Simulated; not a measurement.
# NiO2Ag2, r2SCANh: a self-consistent calculation at fixed positions

Program: an electronic-structure code (development build), plane waves with its own PAW datasets. The cell matches entry 1509682 of the Crystallography Open Database, at 1.004 times its volume per atom.

## Input

Lengths are in Å, energies in eV and positions fractional. Keys for the starting density, mixing and convergence are left out.

```yaml
crystal:
  lattice:
    - [0.0, 2.918325, 0.0]
    - [2.527366, -1.459162, 0.0]
    - [-0.842449, 1.459162, -8.039986]
  atoms:
    - { symbol: Ni, position: [0.0, 0.0, 0.0], spin: 2.0 }
    - { symbol: O, position: [0.3894, 0.6521, 0.8733] }
    - { symbol: O, position: [0.6106, 0.3479, 0.1267] }
    - { symbol: Ag, position: [0.7911, 0.22333, 0.64113] }
    - { symbol: Ag, position: [0.2089, 0.77667, 0.35887] }
kpoints:
  mp_grid: { grid: [4, 4, 1], shift: [0, 0, 0] }
magnetization:
  spin_polarized: true
scf:
  occupations: { method: fermi_dirac }
hamiltonian:
  pseudopotentials: { kind: paw }
  xc: r2scanh
basis:
  ecutwfc: 500
```

## Result

The hybrid ran on the mesh above. Its free energy and density were then corrected to a 7×7×3 mesh, by adding the change that an r2SCAN run showed between the two meshes.

- Free energy: -22186.2751 eV per cell, -4437.2550 eV per atom (its zero depends on the PAW datasets)
- Valence electrons: 68
- k-points at the start of the run: 10
- Spin: collinear
- Total spin moment of the cell: about 1.0 μB

Electrons near each atom are the smooth valence density's integral over a sphere (radii in Å: Ni 1.38, O 0.95, Ag 1.40). The spheres may overlap, only waves up to 11 Å⁻¹ are summed, and the values aren't ionic charges. The spin moments are the program's own, from other spheres that don't overlap.

| Atom | Electrons | Spin moment, μB |
|---|---|---|
| Ni 1 | 18.28 | 1.17 |
| O 2 | 5.67 | -0.08 |
| O 3 | 5.67 | -0.08 |
| Ag 4 | 18.05 | 0.01 |
| Ag 5 | 18.05 | 0.01 |

Long-wave Fourier components of the smooth valence density, as the integral over the cell of the density times exp(-iG·r), in electrons:

| h k l | d, Å | Re | Im |
|---|---|---|---|
| 0 0 1 | 8.040 | 2.69 | 0.00 |
| 0 0 2 | 4.020 | 8.93 | 0.00 |
| 0 0 3 | 2.680 | 27.1 | 0.00 |
| 0 1 0 | 2.514 | 11.4 | 0.00 |
| 1 -1 1 | 2.514 | 11.9 | 0.00 |
| 1 0 0 | 2.514 | 11.9 | 0.00 |
| 0 1 -1 | 2.474 | -5.20 | 0.00 |
| 1 0 1 | 2.474 | -8.06 | 0.00 |
| 1 -1 0 | 2.474 | -8.06 | 0.00 |
| 0 1 1 | 2.331 | 17.8 | 0.00 |
| 1 -1 2 | 2.331 | 16.4 | 0.00 |
| 1 0 -1 | 2.331 | 16.4 | 0.00 |
| 0 1 -2 | 2.239 | 35.2 | 0.00 |
| 1 0 2 | 2.239 | 33.3 | 0.00 |

This state isn't known to be the ground state. The atoms' spin moments are those before the correction to the finer mesh.
